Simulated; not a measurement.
# OBa2H, PBE: a self-consistent calculation at fixed positions

Program: an electronic-structure code (development build), plane waves with its own PAW datasets. The cell is a known structure type with other elements put in, at an estimated volume. It was generated, and needn't be a real material.

## Input

Lengths are in Å, energies in eV and positions fractional. Keys for the starting density, mixing and convergence are left out.

```yaml
crystal:
  lattice:
    - [4.075864, 0.0, 0.0]
    - [-2.037932, 3.529803, 0.0]
    - [0.0, -2.353199, 6.915605]
  atoms:
    - { symbol: O, position: [0.5, 0.0, 0.5] }
    - { symbol: Ba, position: [0.24004, 0.48008, 0.72012] }
    - { symbol: Ba, position: [0.75996, 0.51992, 0.27988] }
    - { symbol: H, position: [0.0, 0.0, 0.0] }
kpoints:
  mp_grid: { grid: [5, 5, 3], shift: [0.0, 0.0, 0.5] }
magnetization:
  spin_polarized: false
scf:
  occupations: { method: methfessel_paxton, width: 0.0917 }
  lower_state_search: "off"
hamiltonian:
  pseudopotentials: { kind: paw }
  xc: pbe
basis:
  ecutwfc: 420
```

## Result

- Free energy: -12485.2340 eV per cell, -3121.3085 eV per atom (its zero depends on the PAW datasets)
- Energy extrapolated to zero smearing: -12485.2335 eV per cell
- Valence electrons: 27
- k-points at the start of the run: 24
- Spin: not polarised

Electrons near each atom are the smooth valence density's integral over a sphere (radii in Å: O 0.95, Ba 1.40, H 0.66). The spheres may overlap, only waves up to 11 Å⁻¹ are summed, and the values aren't ionic charges.

| Atom | Electrons |
|---|---|
| O 1 | 5.53 |
| Ba 2 | 7.40 |
| Ba 3 | 7.40 |
| H 4 | 0.59 |

Long-wave Fourier components of the smooth valence density, as its integral over the cell times exp(-iG·r), in electrons:

| h k l | d, Å | Re | Im |
|---|---|---|---|
| 0 0 1 | 6.916 | -7.80 | 0.00 |
| 1 0 0 | 3.480 | -3.58 | 0.00 |
| 1 -1 0 | 3.480 | -3.58 | 0.00 |
| 0 1 -1 | 3.480 | -3.57 | 0.00 |
| 0 0 2 | 3.458 | -2.23 | 0.00 |
| 1 0 -1 | 3.342 | -2.41 | 0.00 |
| 1 -1 1 | 3.342 | -2.41 | 0.00 |
| 0 1 0 | 3.342 | -2.43 | 0.00 |
| 0 1 -2 | 2.918 | 11.6 | 0.00 |
| 1 0 1 | 2.918 | 11.6 | 0.00 |
| 1 -1 -1 | 2.918 | 11.6 | 0.00 |
| 1 0 -2 | 2.689 | -1.81 | 0.00 |
| 1 -1 2 | 2.689 | -1.81 | 0.00 |
| 0 1 1 | 2.689 | -1.81 | 0.00 |

This state isn't known to be the ground state.
